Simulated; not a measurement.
# Cd8N4, RPBE: a self-consistent calculation at fixed positions

Program: an electronic-structure code (development build), plane waves with its own PAW datasets. The cell is a known structure type with other elements put in, at an estimated volume. It was generated, and needn't be a real material.

## Input

Lengths are in Å, energies in eV and positions fractional. Keys for the starting density, mixing and convergence are left out.

```yaml
crystal:
  lattice:
    - [6.137692, 0.0, 0.0]
    - [0.0, 6.644569, 0.0]
    - [-0.932143, 0.0, 6.267026]
  atoms:
    - { symbol: Cd, position: [0.401, 0.109, 0.216] }
    - { symbol: Cd, position: [0.599, 0.609, 0.284] }
    - { symbol: Cd, position: [0.599, 0.891, 0.784] }
    - { symbol: Cd, position: [0.401, 0.391, 0.716] }
    - { symbol: "N", position: [0.214, 0.447, 0.305] }
    - { symbol: "N", position: [0.786, 0.947, 0.195] }
    - { symbol: "N", position: [0.786, 0.553, 0.695] }
    - { symbol: "N", position: [0.214, 0.053, 0.805] }
    - { symbol: Cd, position: [0.923, 0.27, 0.005] }
    - { symbol: Cd, position: [0.077, 0.77, 0.495] }
    - { symbol: Cd, position: [0.077, 0.73, 0.995] }
    - { symbol: Cd, position: [0.923, 0.23, 0.505] }
kpoints:
  mp_grid: { grid: [3, 3, 3], shift: [0.0, 0.5, 0.5] }
magnetization:
  spin_polarized: false
scf:
  occupations: { method: gaussian, width: 0.0285 }
  lower_state_search: "off"
hamiltonian:
  pseudopotentials: { kind: paw }
  xc: rpbe
basis:
  ecutwfc: 420
```

## Result

- Free energy: -67633.6778 eV per cell, -5636.1398 eV per atom (its zero depends on the PAW datasets)
- Energy extrapolated to zero smearing: -67633.6751 eV per cell
- Valence electrons: 180
- k-points at the start of the run: 10
- Spin: not polarised

Electrons near each atom are the smooth valence density's integral over a sphere (radii in Å: Cd 1.40, N 1.02). The spheres may overlap, only waves up to 11 Å⁻¹ are summed, and the values aren't ionic charges.

| Atom | Electrons |
|---|---|
| Cd 1 | 18.50 |
| Cd 2 | 18.50 |
| Cd 3 | 18.50 |
| Cd 4 | 18.50 |
| N 5 | 4.39 |
| N 6 | 4.39 |
| N 7 | 4.39 |
| N 8 | 4.39 |
| Cd 9 | 18.51 |
| Cd 10 | 18.51 |
| Cd 11 | 18.51 |
| Cd 12 | 18.51 |

Long-wave Fourier components of the smooth valence density, as its integral over the cell times exp(-iG·r), in electrons:

| h k l | d, Å | Re | Im |
|---|---|---|---|
| 1 0 0 | 6.071 | 9.36 | 0.00 |
| 0 1 1 | 4.559 | 8.11 | 0.00 |
| 0 1 -1 | 4.559 | 8.11 | 0.00 |
| 1 1 0 | 4.482 | 0.60 | 0.00 |
| 1 -1 0 | 4.482 | -0.60 | 0.00 |
| 1 1 -1 | 3.849 | -0.61 | 0.00 |
| 1 -1 -1 | 3.849 | -0.61 | 0.00 |
| 1 1 1 | 3.471 | -26.0 | 0.00 |
| 1 -1 1 | 3.471 | -26.0 | 0.00 |
| 0 2 0 | 3.322 | -32.3 | 0.00 |
| 0 0 2 | 3.134 | -5.98 | 0.00 |
| 2 0 0 | 3.035 | 35.8 | 0.00 |
| 1 0 -2 | 2.968 | 87.5 | 0.00 |
| 0 2 1 | 2.935 | -42.7 | 0.00 |

This state isn't known to be the ground state.
